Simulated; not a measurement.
# TlCs2F6Bi, r2SCAN: a self-consistent calculation at fixed positions

Program: an electronic-structure code (development build), plane waves with its own PAW datasets. The cell is disordered. It was generated, and needn't be a real material.

## Input

Lengths are in Å, energies in eV and positions fractional. Keys for the starting density, mixing and convergence are left out.

```yaml
crystal:
  lattice:
    - [6.727648, 0.346593, 0.181637]
    - [0.014601, 6.835348, -0.903879]
    - [-0.536528, -0.13855, 5.280894]
  atoms:
    - { symbol: Tl, position: [0.422616, 0.511311, 0.234683] }
    - { symbol: Cs, position: [0.646873, 0.771551, 0.797496] }
    - { symbol: Cs, position: [0.136161, 0.109574, 0.946078] }
    - { symbol: F, position: [0.31812, 0.481413, 0.788182] }
    - { symbol: F, position: [0.220227, 0.737211, 0.562211] }
    - { symbol: F, position: [0.830327, 0.671704, 0.287363] }
    - { symbol: F, position: [0.012303, 0.562541, 0.052704] }
    - { symbol: F, position: [0.000113, 0.867577, 0.428805] }
    - { symbol: F, position: [0.591737, 0.216981, 0.014776] }
    - { symbol: Bi, position: [0.024382, 0.445287, 0.501361] }
kpoints:
  mp_grid: { grid: [3, 3, 4], shift: [0.5, 0.0, 0.5] }
magnetization:
  spin_polarized: false
scf:
  occupations: { method: fermi_dirac }
  lower_state_search: "off"
hamiltonian:
  pseudopotentials: { kind: paw }
  xc: r2scan
basis:
  ecutwfc: 500
```

## Result

- Free energy: -40097.1487 eV per cell, -4009.7149 eV per atom (its zero depends on the PAW datasets)
- Energy extrapolated to zero smearing: -40097.0556 eV per cell
- Valence electrons: 88
- k-points at the start of the run: 18
- Spin: not polarised

Electrons near each atom are the smooth valence density's integral over a sphere (radii in Å: Tl 1.40, Cs 1.40, F 0.96, Bi 1.40). The spheres may overlap, only waves up to 11 Å⁻¹ are summed, and the values aren't ionic charges.

| Atom | Electrons |
|---|---|
| Tl 1 | 11.18 |
| Cs 2 | 6.70 |
| Cs 3 | 6.69 |
| F 4 | 6.69 |
| F 5 | 6.66 |
| F 6 | 6.66 |
| F 7 | 6.66 |
| F 8 | 6.62 |
| F 9 | 6.66 |
| Bi 10 | 12.44 |

Long-wave Fourier components of the smooth valence density, as its integral over the cell times exp(-iG·r), in electrons:

| h k l | d, Å | Re | Im |
|---|---|---|---|
| 0 1 0 | 6.805 | -27.6 | 11.9 |
| 1 0 0 | 6.715 | 12.5 | -10.5 |
| 0 0 1 | 5.232 | -2.17 | -5.41 |
| 1 1 0 | 4.874 | -3.84 | 15.5 |
| 1 -1 0 | 4.691 | 2.01 | 1.36 |
| 0 1 -1 | 4.494 | 1.82 | -21.5 |
| 1 0 -1 | 4.272 | -22.8 | 7.90 |
| 1 0 1 | 3.996 | -8.96 | 1.86 |
| 1 1 -1 | 3.889 | -5.41 | 3.44 |
| 0 1 1 | 3.871 | 6.60 | -6.33 |
| 1 -1 1 | 3.597 | -5.38 | -7.80 |
| 0 2 0 | 3.402 | 6.58 | -3.28 |
| 1 -1 -1 | 3.396 | 15.1 | 2.01 |
| 2 0 0 | 3.357 | 12.7 | -2.61 |

This state isn't known to be the ground state.
